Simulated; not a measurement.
# TmAl2Si2, a composed functional: a self-consistent calculation at fixed positions

Program: an electronic-structure code (development build), plane waves with its own PAW datasets. The cell is a known structure type with other elements put in, then strained and with its atoms displaced. It was generated, and needn't be a real material.

## Input

Lengths are in Å, energies in eV and positions fractional. Keys for the starting density, mixing and convergence are left out.

```yaml
crystal:
  lattice:
    - [4.213495, 0.01767, 0.015689]
    - [-2.091445, 3.643582, -0.012967]
    - [0.025102, -0.009464, 6.70962]
  atoms:
    - { symbol: Tm, position: [0.017201, 0.010655, 0.996675] }
    - { symbol: Al, position: [0.308892, 0.672671, 0.631049] }
    - { symbol: Al, position: [0.653233, 0.322769, 0.368755] }
    - { symbol: Si, position: [0.343634, 0.697768, 0.262208] }
    - { symbol: Si, position: [0.651242, 0.330767, 0.732661] }
kpoints:
  mp_grid: { grid: [5, 5, 3], shift: [0.0, 0.0, 0.0] }
magnetization:
  spin_polarized: false
scf:
  occupations: { method: tetrahedron }
  lower_state_search: "off"
hamiltonian:
  pseudopotentials: { kind: paw }
  xc:
    exchange: { pbe: { weight: 1.0, kappa: 0.669, mu: 0.2582 } }
    correlation: pbe
basis:
  ecutwfc: 420
```

## Result

- Free energy: -15320.7024 eV per cell, -3064.1405 eV per atom (its zero depends on the PAW datasets)
- Valence electrons: 37
- k-points at the start of the run: 38
- Spin: not polarised

Electrons near each atom are the smooth valence density's integral over a sphere (radii in Å: Tm 1.40, Al 1.40, Si 1.40). The spheres may overlap, only waves up to 11 Å⁻¹ are summed, and the values aren't ionic charges.

| Atom | Electrons |
|---|---|
| Tm 1 | 20.87 |
| Al 2 | 2.19 |
| Al 3 | 2.20 |
| Si 4 | 3.51 |
| Si 5 | 3.52 |

Long-wave Fourier components of the smooth valence density, as its integral over the cell times exp(-iG·r), in electrons:

| h k l | d, Å | Re | Im |
|---|---|---|---|
| 0 0 1 | 6.710 | 17.4 | 0.42 |
| 1 0 0 | 3.663 | 14.4 | -2.03 |
| 0 1 0 | 3.652 | 15.1 | -1.04 |
| 1 -1 0 | 3.636 | 14.5 | -1.04 |
| 0 0 2 | 3.355 | 13.7 | 0.61 |
| 1 0 1 | 3.222 | 15.5 | -1.36 |
| 0 1 -1 | 3.212 | 15.2 | -1.16 |
| 1 0 -1 | 3.208 | 18.2 | -2.17 |
| 1 -1 1 | 3.208 | 18.5 | -0.06 |
| 0 1 1 | 3.204 | 18.4 | -0.96 |
| 1 -1 -1 | 3.187 | 15.4 | -1.08 |
| 1 0 2 | 2.480 | 14.5 | -0.92 |
| 1 -1 2 | 2.475 | 14.5 | 0.10 |
| 0 1 -2 | 2.474 | 14.3 | -1.61 |

This state isn't known to be the ground state.
